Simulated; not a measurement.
# Ba5Cd2Sb4O2, PBE: a self-consistent calculation at fixed positions

Program: an electronic-structure code (development build), plane waves with its own PAW datasets. The cell is strained, with displaced atoms. It was generated, and needn't be a real material.

## Input

Lengths are in Å, energies in eV and positions fractional. Keys for the starting density, mixing and convergence are left out.

```yaml
crystal:
  lattice:
    - [0.000218, 4.943805, -0.000145]
    - [8.651578, -2.471521, 0.002216]
    - [-0.3484, 2.472153, -9.046661]
  atoms:
    - { symbol: Ba, position: [0.026856, 0.351911, 0.300275] }
    - { symbol: Ba, position: [0.982623, 0.649043, 0.696722] }
    - { symbol: Ba, position: [0.29533, 0.945738, 0.356331] }
    - { symbol: Ba, position: [0.692777, 0.048149, 0.647262] }
    - { symbol: Ba, position: [0.996414, 0.000986, 0.001567] }
    - { symbol: Cd, position: [0.268074, 0.406101, 0.876874] }
    - { symbol: Cd, position: [0.746179, 0.596971, 0.123118] }
    - { symbol: Sb, position: [0.361561, 0.71835, 0.990868] }
    - { symbol: Sb, position: [0.636828, 0.276319, 0.01123] }
    - { symbol: Sb, position: [0.39644, 0.351294, 0.561721] }
    - { symbol: Sb, position: [0.594708, 0.643647, 0.440649] }
    - { symbol: O, position: [0.126688, 0.939807, 0.688416] }
    - { symbol: O, position: [0.870754, 0.059749, 0.311289] }
kpoints:
  mp_grid: { grid: [4, 2, 2], shift: [0.0, 0.5, 0.0] }
magnetization:
  spin_polarized: false
scf:
  occupations: { method: gaussian, width: 0.0914 }
  lower_state_search: "off"
hamiltonian:
  pseudopotentials: { kind: paw }
  xc: pbe
basis:
  ecutwfc: 420
```

## Result

- Free energy: -73341.7740 eV per cell, -5641.6749 eV per atom (its zero depends on the PAW datasets)
- Energy extrapolated to zero smearing: -73341.7720 eV per cell
- Valence electrons: 162
- k-points at the start of the run: 8
- Spin: not polarised

Electrons near each atom are the smooth valence density's integral over a sphere (radii in Å: Ba 1.40, Cd 1.40, Sb 1.40, O 0.95). The spheres may overlap, only waves up to 11 Å⁻¹ are summed, and the values aren't ionic charges.

| Atom | Electrons |
|---|---|
| Ba 1 | 7.41 |
| Ba 2 | 7.42 |
| Ba 3 | 7.37 |
| Ba 4 | 7.37 |
| Ba 5 | 7.39 |
| Cd 6 | 18.74 |
| Cd 7 | 18.74 |
| Sb 8 | 13.19 |
| Sb 9 | 13.18 |
| Sb 10 | 13.20 |
| Sb 11 | 13.21 |
| O 12 | 5.56 |
| O 13 | 5.55 |

Long-wave Fourier components of the smooth valence density, as its integral over the cell times exp(-iG·r), in electrons:

| h k l | d, Å | Re | Im |
|---|---|---|---|
| 0 0 1 | 9.046 | 17.2 | -0.01 |
| 0 1 0 | 8.645 | -27.7 | 0.24 |
| 0 1 -1 | 6.375 | -22.3 | -0.10 |
| 0 1 1 | 6.133 | -4.91 | -0.05 |
| 1 0 0 | 4.609 | -14.8 | -0.80 |
| 1 -1 1 | 4.609 | -15.2 | 0.27 |
| 1 0 1 | 4.585 | 28.5 | -0.43 |
| 1 -1 0 | 4.585 | 25.3 | -0.05 |
| 0 0 2 | 4.523 | 26.4 | -0.80 |
| 0 2 0 | 4.323 | 3.61 | -0.82 |
| 0 1 -2 | 4.073 | -21.2 | 0.32 |
| 0 2 -1 | 3.960 | 11.7 | -1.23 |
| 0 1 2 | 3.946 | -5.90 | -0.18 |
| 0 2 1 | 3.843 | -28.7 | -0.46 |

This state isn't known to be the ground state.
